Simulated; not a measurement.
# S8Y4K2Ni2, PBE: a self-consistent calculation at fixed positions

Program: an electronic-structure code (development build), plane waves with its own PAW datasets. The cell is disordered. It was generated, and needn't be a real material.

## Input

Lengths are in Å, energies in eV and positions fractional. Keys for the starting density, mixing and convergence are left out.

```yaml
crystal:
  lattice:
    - [9.005366, -0.238172, -1.004643]
    - [0.563678, 6.03728, 0.314811]
    - [0.382874, 0.56525, 7.336683]
  atoms:
    - { symbol: S, position: [0.536404, 0.184877, 0.89077] }
    - { symbol: S, position: [0.388679, 0.524157, 0.780693] }
    - { symbol: S, position: [0.367581, 0.450116, 0.395614] }
    - { symbol: S, position: [0.700926, 0.898821, 0.071832] }
    - { symbol: "Y", position: [0.852837, 0.217227, 0.83064] }
    - { symbol: "Y", position: [0.133809, 0.592969, 0.001838] }
    - { symbol: "Y", position: [0.671385, 0.580244, 0.481059] }
    - { symbol: "Y", position: [0.064093, 0.521828, 0.512733] }
    - { symbol: S, position: [0.554468, 0.142206, 0.489836] }
    - { symbol: S, position: [0.550456, 0.853542, 0.745846] }
    - { symbol: K, position: [0.394701, 0.919211, 0.202878] }
    - { symbol: K, position: [0.871694, 0.058916, 0.389746] }
    - { symbol: S, position: [0.09282, 0.118848, 0.107286] }
    - { symbol: S, position: [0.872672, 0.75227, 0.750899] }
    - { symbol: Ni, position: [0.527768, 0.452386, 0.124882] }
    - { symbol: Ni, position: [0.824093, 0.514218, 0.13107] }
kpoints:
  mp_grid: { grid: [2, 3, 3], shift: [0.5, 0.0, 0.0] }
magnetization:
  spin_polarized: false
scf:
  occupations: { method: fermi_dirac, width: 0.1382 }
  lower_state_search: "off"
hamiltonian:
  pseudopotentials: { kind: paw }
  xc: pbe
basis:
  ecutwfc: 420
```

## Result

- Free energy: -37371.5799 eV per cell, -2335.7237 eV per atom (its zero depends on the PAW datasets)
- Energy extrapolated to zero smearing: -37371.2085 eV per cell
- Valence electrons: 146
- k-points at the start of the run: 9
- Spin: not polarised

Electrons near each atom are the smooth valence density's integral over a sphere (radii in Å: S 1.32, Y 1.40, K 1.40, Ni 1.38). The spheres may overlap, only waves up to 11 Å⁻¹ are summed, and the values aren't ionic charges.

| Atom | Electrons |
|---|---|
| S 1 | 5.28 |
| S 2 | 5.17 |
| S 3 | 5.24 |
| S 4 | 5.25 |
| Y 5 | 8.77 |
| Y 6 | 8.69 |
| Y 7 | 8.79 |
| Y 8 | 8.73 |
| S 9 | 5.23 |
| S 10 | 5.20 |
| K 11 | 7.94 |
| K 12 | 7.95 |
| S 13 | 5.22 |
| S 14 | 5.27 |
| Ni 15 | 17.20 |
| Ni 16 | 17.25 |

Long-wave Fourier components of the smooth valence density, as its integral over the cell times exp(-iG·r), in electrons:

| h k l | d, Å | Re | Im |
|---|---|---|---|
| 1 0 0 | 9.026 | -10.1 | 28.2 |
| 0 0 1 | 7.285 | 19.6 | -19.9 |
| 0 1 0 | 6.004 | -34.6 | -1.73 |
| 1 0 -1 | 5.872 | -5.57 | -3.66 |
| 1 0 1 | 5.486 | 0.00 | 9.49 |
| 1 1 0 | 5.166 | 4.06 | -0.64 |
| 0 1 1 | 4.980 | -10.6 | 10.3 |
| 1 -1 0 | 4.847 | -1.54 | -5.52 |
| 2 0 0 | 4.513 | 13.6 | 8.18 |
| 1 1 1 | 4.378 | -8.48 | -11.0 |
| 0 1 -1 | 4.350 | -8.15 | -14.7 |
| 1 -1 -1 | 4.342 | 14.6 | -2.13 |
| 1 1 -1 | 4.067 | 20.5 | -2.06 |
| 2 0 -1 | 3.962 | -3.23 | 1.91 |

This state isn't known to be the ground state.
